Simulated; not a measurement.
# CH4, a composed functional: a self-consistent calculation at fixed positions

Program: an electronic-structure code (development build), plane waves with its own PAW datasets. The system is an isolated atom, molecule or cluster in a periodic box.

## Input

Lengths are in Å, energies in eV and positions fractional. Keys for the starting density, mixing and convergence are left out.

```yaml
crystal:
  lattice:
    - [10.976501, 0.0, 0.0]
    - [0.0, 11.053573, 0.0]
    - [0.0, 0.0, 10.721853]
  atoms:
    - { symbol: C, position: [0.520056481, 0.520762545, 0.499742439] }
    - { symbol: H, position: [0.421215218, 0.505005137, 0.46376998] }
    - { symbol: H, position: [0.578784782, 0.536078625, 0.431219235] }
    - { symbol: H, position: [0.523109117, 0.581721725, 0.568780765] }
    - { symbol: H, position: [0.532490158, 0.418278275, 0.539520744] }
kpoints:
  mp_grid: { grid: [1, 1, 1], shift: [0.0, 0.0, 0.0] }
magnetization:
  spin_polarized: false
scf:
  occupations: { method: fermi_dirac }
  lower_state_search: "off"
hamiltonian:
  pseudopotentials: { kind: paw }
  xc: { exchange: r2scan, correlation: pbesol }
basis:
  ecutwfc: 500
```

## Result

- Free energy: -317.7863 eV per cell, -63.5573 eV per atom (its zero depends on the PAW datasets)
- Energy extrapolated to zero smearing: -317.7863 eV per cell
- Valence electrons: 8
- k-points at the start of the run: 1
- Spin: not polarised

Electrons near each atom are the smooth valence density's integral over a sphere (radii in Å: C 1.06, H 0.66). The spheres may overlap, only waves up to 11 Å⁻¹ are summed, and the values aren't ionic charges.

| Atom | Electrons |
|---|---|
| C 1 | 4.62 |
| H 2 | 0.80 |
| H 3 | 1.01 |
| H 4 | 1.00 |
| H 5 | 0.75 |

Long-wave Fourier components of the smooth valence density, as its integral over the cell times exp(-iG·r), in electrons:

| h k l | d, Å | Re | Im |
|---|---|---|---|
| 0 1 0 | 11.054 | -7.43 | 0.74 |
| 1 0 0 | 10.976 | -7.43 | 0.82 |
| 0 0 1 | 10.722 | -7.48 | 0.02 |
| 1 1 0 | 7.789 | 6.80 | -1.43 |
| 1 -1 0 | 7.789 | 7.00 | -0.05 |
| 0 1 1 | 7.696 | 6.97 | -0.63 |
| 0 1 -1 | 7.696 | 6.92 | -0.72 |
| 1 0 1 | 7.670 | 6.93 | -0.81 |
| 1 0 -1 | 7.670 | 6.98 | -0.68 |
| 1 1 1 | 6.301 | -6.37 | 1.34 |
| 1 1 -1 | 6.301 | -6.38 | 1.27 |
| 1 -1 1 | 6.301 | -6.52 | 0.02 |
| 1 -1 -1 | 6.301 | -6.58 | 0.06 |
| 0 2 0 | 5.527 | 5.94 | -1.32 |

This state isn't known to be the ground state.
